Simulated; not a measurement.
# Zn3CdSe4, PBE: a self-consistent calculation at fixed positions

Program: an electronic-structure code (development build), plane waves with its own PAW datasets. The cell is a crystal's, with a point defect. It was generated, and needn't be a real material.

## Input

Lengths are in Å, energies in eV and positions fractional. Keys for the starting density, mixing and convergence are left out.

```yaml
crystal:
  lattice:
    - [-2.709481, -0.014706, 2.880778]
    - [2.759518, -5.551963, 2.960228]
    - [2.525847, 5.28888, 2.667732]
  atoms:
    - { symbol: Zn, position: [0.046299, 0.003006, 0.978053] }
    - { symbol: Zn, position: [0.051694, 0.50406, 0.47088] }
    - { symbol: Cd, position: [0.505204, 0.003272, 0.473269] }
    - { symbol: Zn, position: [0.559667, 0.480019, 0.994799] }
    - { symbol: Se, position: [0.001511, 0.205375, 0.677936] }
    - { symbol: Se, position: [0.967177, 0.758403, 0.229389] }
    - { symbol: Se, position: [0.527308, 0.257214, 0.29143] }
    - { symbol: Se, position: [0.481056, 0.764729, 0.759049] }
kpoints:
  mp_grid: { grid: [5, 3, 3], shift: [0.5, 0.5, 0.0] }
magnetization:
  spin_polarized: false
scf:
  occupations: { method: fermi_dirac, width: 0.1062 }
  lower_state_search: "off"
hamiltonian:
  pseudopotentials: { kind: paw }
  xc: pbe
basis:
  ecutwfc: 420
```

## Result

- Free energy: -40089.2868 eV per cell, -5011.1608 eV per atom (its zero depends on the PAW datasets)
- Energy extrapolated to zero smearing: -40089.2539 eV per cell
- Valence electrons: 120
- k-points at the start of the run: 23
- Spin: not polarised

Electrons near each atom are the smooth valence density's integral over a sphere (radii in Å: Zn 1.40, Cd 1.40, Se 1.40). The spheres may overlap, only waves up to 11 Å⁻¹ are summed, and the values aren't ionic charges.

| Atom | Electrons |
|---|---|
| Zn 1 | 11.02 |
| Zn 2 | 11.00 |
| Cd 3 | 19.05 |
| Zn 4 | 10.85 |
| Se 5 | 15.14 |
| Se 6 | 15.06 |
| Se 7 | 15.12 |
| Se 8 | 14.99 |

Long-wave Fourier components of the smooth valence density, as its integral over the cell times exp(-iG·r), in electrons:

| h k l | d, Å | Re | Im |
|---|---|---|---|
| 0 1 0 | 6.481 | 12.8 | -1.12 |
| 0 0 1 | 6.078 | -14.1 | -3.93 |
| 0 1 -1 | 5.411 | -6.77 | 5.90 |
| 1 0 0 | 3.947 | -6.30 | 1.33 |
| 0 1 1 | 3.846 | -8.41 | 13.8 |
| 1 1 0 | 3.456 | -1.57 | -1.09 |
| 1 0 1 | 3.382 | 10.4 | 3.34 |
| 0 2 -1 | 3.355 | -5.86 | 5.70 |
| 1 -1 0 | 3.292 | -4.10 | -4.06 |
| 1 0 -1 | 3.243 | -0.86 | 2.27 |
| 0 2 0 | 3.241 | -3.77 | -0.91 |
| 1 1 -1 | 3.196 | -7.94 | -13.4 |
| 0 1 -2 | 3.184 | 2.96 | -7.43 |
| 1 -1 1 | 3.182 | -4.68 | -7.56 |

This state isn't known to be the ground state.
